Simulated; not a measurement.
# Y4Se3O4, r2SCAN with spin-orbit coupling: a self-consistent calculation at fixed positions

Program: an electronic-structure code (development build), plane waves with its own PAW datasets. The cell is a known structure type with other elements put in, then strained and with its atoms displaced. It was generated, and needn't be a real material.

## Input

Lengths are in Å, energies in eV and positions fractional. Keys for the starting density, mixing and convergence are left out.

```yaml
crystal:
  lattice:
    - [-8.191018, -0.021274, -0.035709]
    - [-0.010082, -3.923659, -0.024381]
    - [0.032195, 2.00095, 6.26319]
  atoms:
    - { symbol: "Y", position: [0.008186, 0.990835, 0.004079] }
    - { symbol: "Y", position: [0.501622, 0.032232, 0.041901] }
    - { symbol: "Y", position: [0.761969, 0.68823, 0.373651] }
    - { symbol: "Y", position: [0.228562, 0.700901, 0.374416] }
    - { symbol: Se, position: [0.640926, 0.357171, 0.721286] }
    - { symbol: Se, position: [0.355086, 0.363644, 0.72127] }
    - { symbol: Se, position: [0.996903, 0.301256, 0.621173] }
    - { symbol: O, position: [0.757982, 0.093609, 0.180769] }
    - { symbol: O, position: [0.241187, 0.090521, 0.174441] }
    - { symbol: O, position: [0.003301, 0.59307, 0.171765] }
    - { symbol: O, position: [0.500033, 0.623568, 0.238021] }
kpoints:
  mp_grid: { grid: [3, 5, 3], shift: [0.5, 0.5, 0.5] }
magnetization:
  noncollinear: true
  spin_orbit: true
scf:
  occupations: { method: gaussian, width: 0.0301 }
hamiltonian:
  pseudopotentials: { kind: paw_fr }
  xc: r2scan
basis:
  ecutwfc: 500
```

## Result

- Free energy: -34142.4332 eV per cell, -3103.8576 eV per atom (its zero depends on the PAW datasets)
- Energy extrapolated to zero smearing: -34142.4332 eV per cell
- Valence electrons: 116
- k-points at the start of the run: 23
- Spin: spinor wavefunctions, with every site's spin moment under 0.01 μB

Electrons near each atom are the smooth valence density's integral over a sphere (radii in Å: Y 1.40, Se 1.40, O 0.95). The spheres may overlap, only waves up to 11 Å⁻¹ are summed, and the values aren't ionic charges.

| Atom | Electrons |
|---|---|
| Y 1 | 8.95 |
| Y 2 | 8.90 |
| Y 3 | 8.85 |
| Y 4 | 8.86 |
| Se 5 | 15.19 |
| Se 6 | 15.19 |
| Se 7 | 15.18 |
| O 8 | 5.74 |
| O 9 | 5.76 |
| O 10 | 5.79 |
| O 11 | 5.72 |

Long-wave Fourier components of the smooth valence density, as its integral over the cell times exp(-iG·r), in electrons:

| h k l | d, Å | Re | Im |
|---|---|---|---|
| 1 0 0 | 8.191 | -1.07 | -0.39 |
| 0 0 1 | 6.250 | -2.59 | 2.30 |
| 1 0 -1 | 4.990 | -5.49 | 5.80 |
| 1 0 1 | 4.948 | -5.27 | -7.27 |
| 2 0 0 | 4.095 | 7.50 | -1.59 |
| 0 1 -1 | 3.757 | -13.3 | 18.9 |
| 0 1 0 | 3.730 | -10.6 | -18.7 |
| 2 0 -1 | 3.439 | 11.7 | -9.85 |
| 1 1 -1 | 3.424 | 3.89 | -0.39 |
| 2 0 1 | 3.412 | 9.69 | 8.40 |
| 1 -1 1 | 3.405 | 3.31 | 0.23 |
| 1 1 0 | 3.398 | 5.74 | 1.38 |
| 1 -1 0 | 3.392 | 4.52 | -2.04 |
| 0 0 2 | 3.125 | -23.3 | -23.3 |

This state isn't known to be the ground state.
